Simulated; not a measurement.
# Ni2Mo4O8, r2SCAN +U: a self-consistent calculation at fixed positions

Program: an electronic-structure code (development build), plane waves with its own PAW datasets. The cell is a known structure type with other elements put in, at an estimated volume. It was generated, and needn't be a real material.

## Input

Lengths are in Å, energies in eV and positions fractional. Keys for the starting density, mixing and convergence are left out.

```yaml
crystal:
  lattice:
    - [0.0, 4.28286, 4.28286]
    - [4.28286, 0.0, 4.28286]
    - [4.28286, 4.28286, 0.0]
  atoms:
    - { symbol: Ni, position: [0.0, 0.0, 0.0] }
    - { symbol: Ni, position: [0.25, 0.25, 0.25] }
    - { symbol: Mo, position: [0.625, 0.625, 0.625] }
    - { symbol: Mo, position: [0.125, 0.625, 0.625] }
    - { symbol: Mo, position: [0.625, 0.625, 0.125] }
    - { symbol: Mo, position: [0.625, 0.125, 0.625] }
    - { symbol: O, position: [0.385, 0.385, 0.385] }
    - { symbol: O, position: [0.405, 0.865, 0.865] }
    - { symbol: O, position: [0.385, 0.385, 0.845] }
    - { symbol: O, position: [0.865, 0.405, 0.865] }
    - { symbol: O, position: [0.845, 0.385, 0.385] }
    - { symbol: O, position: [0.865, 0.865, 0.865] }
    - { symbol: O, position: [0.385, 0.845, 0.385] }
    - { symbol: O, position: [0.865, 0.865, 0.405] }
kpoints:
  mp_grid: { grid: [4, 4, 4], shift: [0.0, 0.0, 0.0] }
magnetization:
  spin_polarized: false
scf:
  occupations: { method: fermi_dirac }
  lower_state_search: "off"
hamiltonian:
  pseudopotentials: { kind: paw }
  xc: r2scan
  hubbard:
    projectors: all-electron-ortho-atomic
    sites: [{ species: Ni, l: d, u_eff: 6.59 }]
basis:
  ecutwfc: 500
```

## Result

- Free energy: -36100.7773 eV per cell, -2578.6270 eV per atom (its zero depends on the PAW datasets)
- Energy extrapolated to zero smearing: -36100.6093 eV per cell
- Valence electrons: 140
- k-points at the start of the run: 8
- Spin: not polarised

Electrons near each atom are the smooth valence density's integral over a sphere (radii in Å: Ni 1.38, Mo 1.40, O 0.95). The spheres may overlap, only waves up to 11 Å⁻¹ are summed, and the values aren't ionic charges.

| Atom | Electrons |
|---|---|
| Ni 1 | 17.84 |
| Ni 2 | 17.84 |
| Mo 3 | 13.12 |
| Mo 4 | 13.12 |
| Mo 5 | 13.12 |
| Mo 6 | 13.12 |
| O 7 | 5.79 |
| O 8 | 5.79 |
| O 9 | 5.79 |
| O 10 | 5.79 |
| O 11 | 5.79 |
| O 12 | 5.79 |
| O 13 | 5.79 |
| O 14 | 5.79 |

Eigenvalues of the Hubbard occupation matrices (for one spin):

- Ni 1 3d: 0.84 0.84 0.84 0.98 0.98
- Ni 2 3d: 0.84 0.84 0.84 0.98 0.98

Long-wave Fourier components of the smooth valence density, as its integral over the cell times exp(-iG·r), in electrons:

| h k l | d, Å | Re | Im |
|---|---|---|---|
| 0 0 1 | 4.945 | -2.06 | 2.06 |
| 0 1 0 | 4.945 | -2.06 | 2.06 |
| 1 0 0 | 4.945 | -2.06 | 2.06 |
| 1 1 1 | 4.945 | -2.06 | -2.06 |
| 0 1 -1 | 3.028 | 28.1 | 0.00 |
| 1 0 -1 | 3.028 | 28.1 | 0.00 |
| 1 1 2 | 3.028 | 28.1 | 0.00 |
| 1 2 1 | 3.028 | 28.1 | 0.00 |
| 1 -1 0 | 3.028 | 28.1 | 0.00 |
| 2 1 1 | 3.028 | 28.1 | 0.00 |
| 0 1 2 | 2.583 | 21.1 | 21.1 |
| 0 2 1 | 2.583 | 21.1 | 21.1 |
| 1 0 2 | 2.583 | 21.1 | 21.1 |
| 1 -1 1 | 2.583 | 21.1 | -21.1 |

A later search on this cell and these settings reached a state 14 meV per atom lower, so the state above isn't the ground state.
